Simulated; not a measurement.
# MgGa11N12, r2SCAN: a self-consistent calculation at fixed positions

Program: an electronic-structure code (development build), plane waves with its own PAW datasets. The cell is a crystal's, with a point defect. It was generated, and needn't be a real material.

## Input

Lengths are in Å, energies in eV and positions fractional. Keys for the starting density, mixing and convergence are left out.

```yaml
crystal:
  lattice:
    - [0.0, 4.56152096, 4.56152096]
    - [4.56152096, 0.0, 4.56152096]
    - [6.84228144, 6.84228144, 0.0]
  atoms:
    - { symbol: Mg, position: [0.0, 0.0, 0.0] }
    - { symbol: Ga, position: [0.0, 0.0, 0.333333333] }
    - { symbol: Ga, position: [0.0, 0.0, 0.666666667] }
    - { symbol: Ga, position: [0.0, 0.5, 0.0] }
    - { symbol: Ga, position: [0.0, 0.5, 0.333333333] }
    - { symbol: Ga, position: [0.0, 0.5, 0.666666667] }
    - { symbol: Ga, position: [0.5, 0.0, 0.0] }
    - { symbol: Ga, position: [0.5, 0.0, 0.333333333] }
    - { symbol: Ga, position: [0.5, 0.0, 0.666666667] }
    - { symbol: Ga, position: [0.5, 0.5, 0.0] }
    - { symbol: Ga, position: [0.5, 0.5, 0.333333333] }
    - { symbol: Ga, position: [0.5, 0.5, 0.666666667] }
    - { symbol: "N", position: [0.125, 0.125, 0.083333333], spin: 0.25 }
    - { symbol: "N", position: [0.125, 0.125, 0.416666667] }
    - { symbol: "N", position: [0.125, 0.125, 0.75], spin: 0.25 }
    - { symbol: "N", position: [0.125, 0.625, 0.083333333], spin: 0.25 }
    - { symbol: "N", position: [0.125, 0.625, 0.416666667] }
    - { symbol: "N", position: [0.125, 0.625, 0.75] }
    - { symbol: "N", position: [0.625, 0.125, 0.083333333], spin: 0.25 }
    - { symbol: "N", position: [0.625, 0.125, 0.416666667] }
    - { symbol: "N", position: [0.625, 0.125, 0.75] }
    - { symbol: "N", position: [0.625, 0.625, 0.083333333] }
    - { symbol: "N", position: [0.625, 0.625, 0.416666667] }
    - { symbol: "N", position: [0.625, 0.625, 0.75] }
kpoints:
  mp_grid: { grid: [4, 4, 3], shift: [0.5, 0.5, 0.0] }
magnetization:
  spin_polarized: true
scf:
  occupations: { method: fermi_dirac, width: 0.0365 }
hamiltonian:
  pseudopotentials: { kind: paw }
  xc: r2scan
basis:
  ecutwfc: 500
```

## Result

- Free energy: -48250.8516 eV per cell, -2010.4522 eV per atom (its zero depends on the PAW datasets)
- Energy extrapolated to zero smearing: -48250.8384 eV per cell
- Valence electrons: 213
- k-points at the start of the run: 16
- Spin: collinear

Electrons near each atom are the smooth valence density's integral over a sphere (radii in Å: Mg 1.40, Ga 1.40, N 1.02). The spheres may overlap, only waves up to 11 Å⁻¹ are summed, and the values aren't ionic charges. The spin moments are the program's own, from other spheres that don't overlap.

| Atom | Electrons | Spin moment, μB |
|---|---|---|
| Mg 1 | 10.07 | 0.00 |
| Ga 2 | 12.75 | 0.00 |
| Ga 3 | 12.75 | 0.00 |
| Ga 4 | 12.75 | 0.00 |
| Ga 5 | 12.74 | 0.00 |
| Ga 6 | 12.75 | 0.00 |
| Ga 7 | 12.75 | 0.00 |
| Ga 8 | 12.74 | 0.00 |
| Ga 9 | 12.75 | 0.00 |
| Ga 10 | 12.75 | 0.00 |
| Ga 11 | 12.75 | 0.00 |
| Ga 12 | 12.76 | 0.00 |
| N 13 | 4.95 | 0.12 |
| N 14 | 4.97 | 0.03 |
| N 15 | 4.96 | 0.03 |
| N 16 | 4.95 | 0.11 |
| N 17 | 4.97 | 0.01 |
| N 18 | 4.98 | 0.01 |
| N 19 | 4.95 | 0.11 |
| N 20 | 4.97 | 0.01 |
| N 21 | 4.98 | 0.01 |
| N 22 | 4.97 | 0.03 |
| N 23 | 4.98 | 0.01 |
| N 24 | 4.98 | 0.01 |

Long-wave Fourier components of the smooth valence density, as its integral over the cell times exp(-iG·r), in electrons:

| h k l | d, Å | Re | Im |
|---|---|---|---|
| 0 0 1 | 7.901 | -2.72 | 0.00 |
| 1 1 1 | 5.587 | -2.52 | 0.04 |
| 0 1 1 | 5.267 | -2.51 | 0.00 |
| 1 0 0 | 5.267 | -2.48 | -0.07 |
| 1 0 1 | 5.267 | -2.51 | 0.00 |
| 0 1 0 | 5.267 | -2.48 | -0.07 |
| 1 1 0 | 4.561 | -2.42 | -0.01 |
| 1 1 2 | 4.561 | -2.37 | 0.08 |
| 0 0 2 | 3.950 | -2.26 | -0.09 |
| 1 0 -1 | 3.832 | -2.20 | -0.04 |
| 0 1 2 | 3.832 | -2.26 | 0.01 |
| 1 0 2 | 3.832 | -2.26 | 0.01 |
| 0 1 -1 | 3.832 | -2.20 | -0.04 |
| 1 1 3 | 3.225 | -1.95 | 0.00 |

This state isn't known to be the ground state.
